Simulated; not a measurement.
# IrHg2I6, PBE: a self-consistent calculation at fixed positions

Program: an electronic-structure code (development build), plane waves with its own PAW datasets. The cell is a known structure type with other elements put in, then strained and with its atoms displaced. It was generated, and needn't be a real material.

## Input

Lengths are in Å, energies in eV and positions fractional. Keys for the starting density, mixing and convergence are left out.

```yaml
crystal:
  lattice:
    - [-4.562631, 4.261067, 4.511103]
    - [4.710073, -4.239001, 4.633045]
    - [4.444232, 4.120602, -4.489641]
  atoms:
    - { symbol: Ir, position: [0.995663, 0.99819, 0.002003] }
    - { symbol: Hg, position: [0.754966, 0.252614, 0.500615] }
    - { symbol: Hg, position: [0.250527, 0.748978, 0.500961] }
    - { symbol: I, position: [0.793892, 0.787512, 0.581052] }
    - { symbol: I, position: [0.793424, 0.205332, 0.994287] }
    - { symbol: I, position: [0.208423, 0.209016, 0.424016] }
    - { symbol: I, position: [0.207553, 0.799811, 0.998402] }
    - { symbol: I, position: [0.649754, 0.644977, 0.997047] }
    - { symbol: I, position: [0.35768, 0.350486, 0.001211] }
kpoints:
  mp_grid: { grid: [3, 3, 3], shift: [0.5, 0.5, 0.0] }
magnetization:
  spin_polarized: false
scf:
  occupations: { method: fermi_dirac, width: 0.0438 }
  lower_state_search: "off"
hamiltonian:
  pseudopotentials: { kind: paw }
  xc: pbe
total_charge: 1
basis:
  ecutwfc: 420
```

## Result

- Free energy: -84644.1337 eV per cell, -9404.9037 eV per atom (its zero depends on the PAW datasets)
- Energy extrapolated to zero smearing: -84644.1003 eV per cell
- Valence electrons: 158
- k-points at the start of the run: 14
- Spin: not polarised

Electrons near each atom are the smooth valence density's integral over a sphere (radii in Å: Ir 1.40, Hg 1.40, I 1.40). The spheres may overlap, only waves up to 11 Å⁻¹ are summed, and the values aren't ionic charges.

| Atom | Electrons |
|---|---|
| Ir 1 | 15.86 |
| Hg 2 | 18.33 |
| Hg 3 | 18.33 |
| I 4 | 15.00 |
| I 5 | 14.99 |
| I 6 | 14.99 |
| I 7 | 14.99 |
| I 8 | 14.97 |
| I 9 | 14.97 |

Long-wave Fourier components of the smooth valence density, as its integral over the cell times exp(-iG·r), in electrons:

| h k l | d, Å | Re | Im |
|---|---|---|---|
| 0 1 0 | 6.572 | 12.7 | -0.14 |
| 1 0 -1 | 6.365 | 11.5 | 0.95 |
| 1 -1 0 | 6.264 | 13.5 | -1.30 |
| 1 0 0 | 6.194 | 13.0 | 0.73 |
| 0 1 -1 | 6.160 | 13.2 | 0.07 |
| 0 0 1 | 6.097 | 12.3 | 1.23 |
| 1 -1 -1 | 4.574 | 26.1 | -0.72 |
| 1 1 -1 | 4.570 | 26.4 | 0.75 |
| 1 -1 1 | 4.190 | 25.3 | -1.33 |
| 1 -2 0 | 3.747 | -14.7 | 0.11 |
| 0 2 -1 | 3.724 | 37.8 | 2.10 |
| 1 1 0 | 3.702 | 37.3 | -0.66 |
| 0 1 1 | 3.682 | -11.0 | -0.18 |
| 2 -1 -1 | 3.677 | -14.8 | 1.76 |

This state isn't known to be the ground state.
